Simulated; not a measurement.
# K2Sb2Al2O7, r2SCAN: a self-consistent calculation at fixed positions

Program: an electronic-structure code (development build), plane waves with its own PAW datasets. The cell is a slab in vacuum. It was generated, and needn't be a real material.

## Input

Lengths are in Å, energies in eV and positions fractional. Keys for the starting density, mixing and convergence are left out.

```yaml
crystal:
  lattice:
    - [5.608206, 0.0, 0.0]
    - [-2.907752, -4.795978, 0.0]
    - [0.0, 0.0, 24.43550852]
  atoms:
    - { symbol: K, position: [0.676447, 0.322538, 0.45581267] }
    - { symbol: K, position: [0.348005, 0.689539, 0.39164682] }
    - { symbol: Sb, position: [0.707213, 0.334084, 0.63338937] }
    - { symbol: Sb, position: [0.360878, 0.678475, 0.53387094] }
    - { symbol: Al, position: [0.046001, 0.991447, 0.65214557] }
    - { symbol: Al, position: [0.023736, 0.000576, 0.51728095] }
    - { symbol: O, position: [0.848497, 0.176727, 0.35345784] }
    - { symbol: O, position: [0.341334, 0.157531, 0.35632137] }
    - { symbol: O, position: [0.825921, 0.655141, 0.34785444] }
    - { symbol: O, position: [0.194785, 0.829566, 0.49730481] }
    - { symbol: O, position: [0.195732, 0.328097, 0.4930897] }
    - { symbol: O, position: [0.669532, 0.827072, 0.48907644] }
    - { symbol: O, position: [0.046196, 0.009532, 0.58222552] }
kpoints:
  mp_grid: { grid: [4, 4, 1], shift: [0.0, 0.0, 0.0] }
magnetization:
  spin_polarized: false
scf:
  occupations: { method: methfessel_paxton, width: 0.0602 }
  lower_state_search: "off"
hamiltonian:
  pseudopotentials: { kind: paw }
  xc: r2scan
efield:
  axis: 3
  dipole_correction: true
basis:
  ecutwfc: 500
```

## Result

- Free energy: -21132.4124 eV per cell, -1625.5702 eV per atom (its zero depends on the PAW datasets)
- Energy extrapolated to zero smearing: -21132.4109 eV per cell
- Valence electrons: 96
- k-points at the start of the run: 10
- Spin: not polarised

Electrons near each atom are the smooth valence density's integral over a sphere (radii in Å: K 1.40, Sb 1.40, Al 1.40, O 0.95). The spheres may overlap, only waves up to 11 Å⁻¹ are summed, and the values aren't ionic charges.

| Atom | Electrons |
|---|---|
| K 1 | 7.84 |
| K 2 | 7.83 |
| Sb 3 | 12.84 |
| Sb 4 | 14.02 |
| Al 5 | 2.36 |
| Al 6 | 5.24 |
| O 7 | 5.13 |
| O 8 | 5.13 |
| O 9 | 5.11 |
| O 10 | 5.94 |
| O 11 | 5.86 |
| O 12 | 5.86 |
| O 13 | 5.92 |

Long-wave Fourier components of the smooth valence density, as its integral over the cell times exp(-iG·r), in electrons:

| h k l | d, Å | Re | Im |
|---|---|---|---|
| 0 0 1 | 24.436 | -78.3 | -3.41 |
| 0 0 2 | 12.218 | 38.0 | 2.96 |
| 0 0 3 | 8.145 | -2.75 | 1.96 |
| 0 0 4 | 6.109 | -7.53 | -7.75 |
| 0 0 5 | 4.887 | -5.64 | 9.36 |
| 1 -1 0 | 4.887 | -7.52 | 0.21 |
| 0 1 0 | 4.796 | -3.27 | 0.18 |
| 1 0 0 | 4.796 | -5.85 | -0.19 |
| 1 -1 1 | 4.792 | 9.47 | -5.93 |
| 1 -1 -1 | 4.792 | 2.17 | -2.17 |
| 0 1 1 | 4.706 | 6.74 | -4.81 |
| 0 1 -1 | 4.706 | -1.53 | -2.90 |
| 1 0 1 | 4.706 | 2.67 | 5.45 |
| 1 0 -1 | 4.706 | 9.38 | 3.29 |

This state isn't known to be the ground state.
